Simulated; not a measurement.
# CdAu, PBE: a self-consistent calculation at fixed positions

Program: an electronic-structure code (development build), plane waves with its own PAW datasets. The cell is a known structure type with other elements put in, then strained and with its atoms displaced. It was generated, and needn't be a real material.

## Input

Lengths are in Å, energies in eV and positions fractional. Keys for the starting density, mixing and convergence are left out.

```yaml
crystal:
  lattice:
    - [3.143011, -0.073703, 0.036649]
    - [-0.073703, 3.248648, 0.012789]
    - [0.036649, 0.012789, 3.282784]
  atoms:
    - { symbol: Cd, position: [0.976791, 0.014089, 0.986754] }
    - { symbol: Au, position: [0.495639, 0.484851, 0.488559] }
kpoints:
  mp_grid: { grid: [6, 6, 6], shift: [0.0, 0.5, 0.0] }
magnetization:
  spin_polarized: false
scf:
  occupations: { method: fermi_dirac, width: 0.1189 }
  lower_state_search: "off"
hamiltonian:
  pseudopotentials: { kind: paw }
  xc: pbe
basis:
  ecutwfc: 420
```

## Result

- Free energy: -21403.7796 eV per cell, -10701.8898 eV per atom (its zero depends on the PAW datasets)
- Energy extrapolated to zero smearing: -21403.7690 eV per cell
- Valence electrons: 39
- k-points at the start of the run: 108
- Spin: not polarised

Electrons near each atom are the smooth valence density's integral over a sphere (radii in Å: Cd 1.40, Au 1.40). The spheres may overlap, only waves up to 11 Å⁻¹ are summed, and the values aren't ionic charges.

| Atom | Electrons |
|---|---|
| Cd 1 | 18.99 |
| Au 2 | 17.99 |

Long-wave Fourier components of the smooth valence density, as its integral over the cell times exp(-iG·r), in electrons:

| h k l | d, Å | Re | Im |
|---|---|---|---|
| 0 0 1 | 3.282 | 1.60 | 0.28 |
| 0 1 0 | 3.246 | 1.63 | -2.45 |
| 1 0 0 | 3.140 | 1.53 | 1.69 |
| 0 1 1 | 2.318 | 19.5 | 1.41 |
| 1 -1 0 | 2.311 | 19.3 | 1.92 |
| 0 1 -1 | 2.298 | 19.3 | -1.63 |
| 1 0 1 | 2.296 | 19.1 | 3.30 |
| 1 0 -1 | 2.243 | 18.9 | 0.28 |
| 1 1 0 | 2.206 | 18.4 | 1.60 |
| 1 -1 1 | 1.899 | 1.79 | 2.68 |
| 1 -1 -1 | 1.880 | 2.19 | 2.17 |
| 1 1 1 | 1.850 | 2.26 | -0.01 |
| 1 1 -1 | 1.813 | 2.23 | -0.51 |
| 0 0 2 | 1.641 | 11.5 | 1.83 |

This state isn't known to be the ground state.
